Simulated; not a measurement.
# As8Y2La2, revPBE: a self-consistent calculation at fixed positions

Program: an electronic-structure code (development build), plane waves with its own PAW datasets. The cell is a known structure type with other elements put in, at an estimated volume. It was generated, and needn't be a real material.

## Input

Lengths are in Å, energies in eV and positions fractional. Keys for the starting density, mixing and convergence are left out.

```yaml
crystal:
  lattice:
    - [-1.392239, 0.0, 7.154411]
    - [6.293026, 0.0, 0.0]
    - [2.450394, 6.26793, 3.577205]
  atoms:
    - { symbol: As, position: [0.86823, 0.63283, 0.87414] }
    - { symbol: As, position: [0.25763, 0.99303, 0.87414] }
    - { symbol: As, position: [0.13177, 0.36717, 0.12586] }
    - { symbol: As, position: [0.74237, 0.00697, 0.12586] }
    - { symbol: "Y", position: [0.86491, 0.61491, 0.27018] }
    - { symbol: "Y", position: [0.13509, 0.38509, 0.72982] }
    - { symbol: La, position: [0.50078, 0.75078, 0.99844] }
    - { symbol: La, position: [0.49922, 0.24922, 0.00156] }
    - { symbol: As, position: [0.44406, 0.3537, 0.35554] }
    - { symbol: As, position: [0.2004, 0.79076, 0.35554] }
    - { symbol: As, position: [0.55594, 0.6463, 0.64446] }
    - { symbol: As, position: [0.7996, 0.20924, 0.64446] }
kpoints:
  mp_grid: { grid: [3, 3, 3], shift: [0.5, 0.5, 0.5] }
magnetization:
  spin_polarized: false
scf:
  occupations: { method: fermi_dirac }
  lower_state_search: "off"
hamiltonian:
  pseudopotentials: { kind: paw }
  xc: revpbe
basis:
  ecutwfc: 420
```

## Result

- Free energy: -59105.1214 eV per cell, -4925.4268 eV per atom (its zero depends on the PAW datasets)
- Energy extrapolated to zero smearing: -59104.9626 eV per cell
- Valence electrons: 164
- k-points at the start of the run: 10
- Spin: not polarised

Electrons near each atom are the smooth valence density's integral over a sphere (radii in Å: As 1.40, Y 1.40, La 1.40). The spheres may overlap, only waves up to 11 Å⁻¹ are summed, and the values aren't ionic charges.

| Atom | Electrons |
|---|---|
| As 1 | 14.01 |
| As 2 | 14.01 |
| As 3 | 14.01 |
| As 4 | 14.01 |
| Y 5 | 8.97 |
| Y 6 | 8.97 |
| La 7 | 8.64 |
| La 8 | 8.64 |
| As 9 | 13.98 |
| As 10 | 13.98 |
| As 11 | 13.98 |
| As 12 | 13.98 |

Long-wave Fourier components of the smooth valence density, as its integral over the cell times exp(-iG·r), in electrons:

| h k l | d, Å | Re | Im |
|---|---|---|---|
| 0 0 1 | 6.268 | 19.4 | 0.00 |
| 1 0 1 | 6.214 | -5.30 | 0.00 |
| 1 0 0 | 6.214 | -5.30 | 0.00 |
| 0 1 0 | 5.541 | -13.3 | 0.00 |
| 0 1 1 | 5.541 | 13.3 | 0.00 |
| 1 -1 1 | 3.998 | -0.46 | 0.00 |
| 1 -1 -1 | 3.998 | 0.46 | 0.00 |
| 1 0 2 | 3.608 | 16.2 | 0.00 |
| 1 0 -1 | 3.608 | 16.2 | 0.00 |
| 2 0 1 | 3.577 | -9.45 | 0.00 |
| 1 1 0 | 3.539 | -6.10 | 0.00 |
| 1 1 2 | 3.539 | 6.10 | 0.00 |
| 0 1 -1 | 3.461 | 12.3 | 0.00 |
| 0 1 2 | 3.461 | -12.3 | 0.00 |

This state isn't known to be the ground state.
